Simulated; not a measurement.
# Bi2O9SrTa2, a composed functional: a self-consistent calculation at fixed positions

Program: an electronic-structure code (development build), plane waves with its own PAW datasets. The cell matches entry 1531920 of the Crystallography Open Database, at 1.000 times its volume per atom.

## Input

Lengths are in Å, energies in eV and positions fractional. Keys for the starting density, mixing and convergence are left out.

```yaml
crystal:
  lattice:
    - [-1.9635, 1.9635, 12.571]
    - [1.9635, -1.9635, 12.571]
    - [1.9635, 1.9635, -12.571]
  atoms:
    - { symbol: Bi, position: [0.2007, 0.2007, 0.0] }
    - { symbol: Bi, position: [0.7993, 0.7993, 0.0] }
    - { symbol: O, position: [0.5, 0.5, 0.0] }
    - { symbol: O, position: [0.3479, 0.3479, 0.0] }
    - { symbol: O, position: [0.6521, 0.6521, 0.0] }
    - { symbol: Sr, position: [0.0, 0.0, 0.0] }
    - { symbol: O, position: [0.75, 0.25, 0.5] }
    - { symbol: O, position: [0.25, 0.75, 0.5] }
    - { symbol: O, position: [0.5756, 0.0756, 0.5] }
    - { symbol: O, position: [0.0756, 0.5756, 0.5] }
    - { symbol: O, position: [0.4244, 0.9244, 0.5] }
    - { symbol: O, position: [0.9244, 0.4244, 0.5] }
    - { symbol: Ta, position: [0.414, 0.414, 0.0] }
    - { symbol: Ta, position: [0.586, 0.586, 0.0] }
kpoints:
  mp_grid: { grid: [5, 5, 6], shift: [0.0, 0.0, 0.5] }
magnetization:
  spin_polarized: false
scf:
  occupations: { method: fermi_dirac }
  lower_state_search: "off"
hamiltonian:
  pseudopotentials: { kind: paw }
  xc: { exchange: r2scan, correlation: pbe }
basis:
  ecutwfc: 500
```

## Result

- Free energy: -53386.0945 eV per cell, -3813.2925 eV per atom (its zero depends on the PAW datasets)
- Energy extrapolated to zero smearing: -53386.0907 eV per cell
- Valence electrons: 120
- k-points at the start of the run: 45
- Spin: not polarised

Electrons near each atom are the smooth valence density's integral over a sphere (radii in Å: Bi 1.40, O 0.95, Sr 1.40, Ta 1.40). The spheres may overlap, only waves up to 11 Å⁻¹ are summed, and the values aren't ionic charges.

| Atom | Electrons |
|---|---|
| Bi 1 | 12.47 |
| Bi 2 | 12.47 |
| O 3 | 5.78 |
| O 4 | 5.96 |
| O 5 | 5.96 |
| Sr 6 | 8.03 |
| O 7 | 5.70 |
| O 8 | 5.70 |
| O 9 | 5.86 |
| O 10 | 5.86 |
| O 11 | 5.86 |
| O 12 | 5.86 |
| Ta 13 | 12.58 |
| Ta 14 | 12.58 |

Long-wave Fourier components of the smooth valence density, as its integral over the cell times exp(-iG·r), in electrons:

| h k l | d, Å | Re | Im |
|---|---|---|---|
| 1 1 -1 | 12.571 | 1.95 | 0.00 |
| 2 2 -2 | 6.285 | 5.04 | 0.00 |
| 3 3 -3 | 4.190 | -21.4 | 0.00 |
| 1 0 -1 | 3.880 | -13.3 | 0.00 |
| 0 1 0 | 3.880 | -13.3 | 0.00 |
| 0 1 -1 | 3.880 | -13.3 | 0.00 |
| 1 0 0 | 3.880 | -13.3 | 0.00 |
| 2 1 -2 | 3.556 | -3.64 | 0.00 |
| 1 2 -2 | 3.556 | -3.64 | 0.00 |
| 1 2 -1 | 3.556 | -3.64 | 0.00 |
| 2 1 -1 | 3.556 | -3.64 | 0.00 |
| 4 4 -4 | 3.143 | -11.9 | 0.00 |
| 2 3 -3 | 3.095 | 27.5 | 0.00 |
| 3 2 -3 | 3.095 | 27.5 | 0.00 |

This state isn't known to be the ground state.
